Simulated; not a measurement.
# DyC3, a composed functional: a self-consistent calculation at fixed positions

Program: an electronic-structure code (development build), plane waves with its own PAW datasets. The cell is disordered. It was generated, and needn't be a real material.

## Input

Lengths are in Å, energies in eV and positions fractional. Keys for the starting density, mixing and convergence are left out.

```yaml
crystal:
  lattice:
    - [3.71488, -0.643289, -0.185595]
    - [-0.158774, 3.462785, 0.054096]
    - [-0.688211, -0.085691, 3.84852]
  atoms:
    - { symbol: Dy, position: [0.644397, 0.412765, 0.809226] }
    - { symbol: C, position: [0.948587, 0.144893, 0.383538] }
    - { symbol: C, position: [0.070184, 0.673119, 0.412184] }
    - { symbol: C, position: [0.162007, 0.983359, 0.065448] }
kpoints:
  mp_grid: { grid: [5, 5, 5], shift: [0.0, 0.5, 0.5] }
magnetization:
  spin_polarized: false
scf:
  occupations: { method: gaussian, width: 0.2299 }
  lower_state_search: "off"
hamiltonian:
  pseudopotentials: { kind: paw }
  xc:
    exchange: { pbe: { weight: 1.0, kappa: 1.101, mu: 0.2252 } }
    correlation: pbesol
basis:
  ecutwfc: 420
```

## Result

- Free energy: -11381.1802 eV per cell, -2845.2950 eV per atom (its zero depends on the PAW datasets)
- Energy extrapolated to zero smearing: -11380.8986 eV per cell
- Valence electrons: 32
- k-points at the start of the run: 63
- Spin: not polarised

Electrons near each atom are the smooth valence density's integral over a sphere (radii in Å: Dy 1.40, C 1.06). The spheres may overlap, only waves up to 11 Å⁻¹ are summed, and the values aren't ionic charges.

| Atom | Electrons |
|---|---|
| Dy 1 | 18.02 |
| C 2 | 3.67 |
| C 3 | 3.68 |
| C 4 | 3.61 |

Long-wave Fourier components of the smooth valence density, as its integral over the cell times exp(-iG·r), in electrons:

| h k l | d, Å | Re | Im |
|---|---|---|---|
| 0 0 1 | 3.812 | 3.46 | 9.23 |
| 1 0 0 | 3.593 | -2.33 | 8.61 |
| 0 1 0 | 3.381 | -8.73 | -6.66 |
| 1 0 -1 | 2.965 | 4.92 | 12.1 |
| 1 -1 0 | 2.789 | 1.20 | -13.2 |
| 0 1 -1 | 2.592 | -7.22 | 7.69 |
| 0 1 1 | 2.472 | 3.39 | -11.9 |
| 1 -1 -1 | 2.409 | -7.88 | -6.94 |
| 1 0 1 | 2.365 | -12.0 | -6.11 |
| 1 1 0 | 2.229 | 11.2 | -3.88 |
| 1 -1 1 | 2.120 | 10.1 | -3.68 |
| 1 1 -1 | 2.084 | 0.20 | -9.71 |
| 0 0 2 | 1.906 | -4.59 | 6.56 |
| 1 0 -2 | 1.865 | 9.19 | -3.20 |

This state isn't known to be the ground state.
